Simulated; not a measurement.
# S4Rb4Cu2, LDA +U: a self-consistent calculation at fixed positions

Program: an electronic-structure code (development build), plane waves with its own PAW datasets. The cell is a known structure type with other elements put in, at an estimated volume. It was generated, and needn't be a real material.

## Input

Lengths are in Å, energies in eV and positions fractional. Keys for the starting density, mixing and convergence are left out.

```yaml
crystal:
  lattice:
    - [0.0, 0.0, 6.3769684]
    - [7.21169821, 0.0, 0.0]
    - [3.60584911, 6.65554893, -3.18848471]
  atoms:
    - { symbol: S, position: [0.8996, 0.2877, 0.7992] }
    - { symbol: S, position: [0.1004, 0.7123, 0.2008] }
    - { symbol: S, position: [0.6004, 0.0869, 0.2008] }
    - { symbol: S, position: [0.3996, 0.9131, 0.7992] }
    - { symbol: Rb, position: [0.14885, 0.19605, 0.2977] }
    - { symbol: Rb, position: [0.85115, 0.80395, 0.7023] }
    - { symbol: Rb, position: [0.35115, 0.49375, 0.7023] }
    - { symbol: Rb, position: [0.64885, 0.50625, 0.2977] }
    - { symbol: Cu, position: [0.25, 0.0, 0.0] }
    - { symbol: Cu, position: [0.75, 0.0, 0.0] }
kpoints:
  mp_grid: { grid: [3, 3, 3], shift: [0.0, 0.0, 0.5] }
magnetization:
  spin_polarized: true
  magnetic_field: 2.68
scf:
  occupations: { method: fermi_dirac, width: 0.0192 }
hamiltonian:
  pseudopotentials: { kind: paw }
  xc: lda
  hubbard:
    projectors: all-electron-ortho-atomic
    sites: [{ species: Cu, l: d, u: 3.16, j: 0.87 }]
total_charge: -2
basis:
  ecutwfc: 420
```

## Result

- Free energy: -29269.7257 eV per cell, -2926.9726 eV per atom (its zero depends on the PAW datasets)
- Energy extrapolated to zero smearing: -29269.7257 eV per cell
- Valence electrons: 100
- k-points at the start of the run: 14 (the crystal's symmetry wasn't imposed)
- Spin: collinear, with every site's spin moment under 0.01 μB

Electrons near each atom are the smooth valence density's integral over a sphere (radii in Å: S 1.32, Rb 1.40, Cu 1.40). The spheres may overlap, only waves up to 11 Å⁻¹ are summed, and the values aren't ionic charges.

| Atom | Electrons |
|---|---|
| S 1 | 5.28 |
| S 2 | 5.28 |
| S 3 | 5.28 |
| S 4 | 5.28 |
| Rb 5 | 7.48 |
| Rb 6 | 7.48 |
| Rb 7 | 7.48 |
| Rb 8 | 7.48 |
| Cu 9 | 18.48 |
| Cu 10 | 18.48 |

Long-wave Fourier components of the smooth valence density, as its integral over the cell times exp(-iG·r), in electrons:

| h k l | d, Å | Re | Im |
|---|---|---|---|
| 0 0 1 | 6.655 | 33.6 | 0.00 |
| 0 1 1 | 6.341 | 32.4 | 0.00 |
| 0 1 0 | 6.341 | 32.4 | 0.00 |
| 1 -1 -2 | 3.881 | -3.64 | 0.00 |
| 1 1 -1 | 3.881 | 3.64 | 0.00 |
| 1 1 1 | 3.881 | -3.64 | 0.00 |
| 1 -1 0 | 3.881 | 3.64 | 0.00 |
| 0 1 2 | 3.779 | 41.2 | 0.00 |
| 0 1 -1 | 3.779 | 41.2 | 0.00 |
| 0 2 1 | 3.606 | 13.7 | 0.00 |
| 0 0 2 | 3.328 | 4.50 | 0.00 |
| 2 0 -1 | 3.188 | -0.13 | 0.00 |
| 0 2 2 | 3.170 | 29.2 | 0.00 |
| 0 2 0 | 3.170 | 29.2 | 0.00 |

This state isn't known to be the ground state.
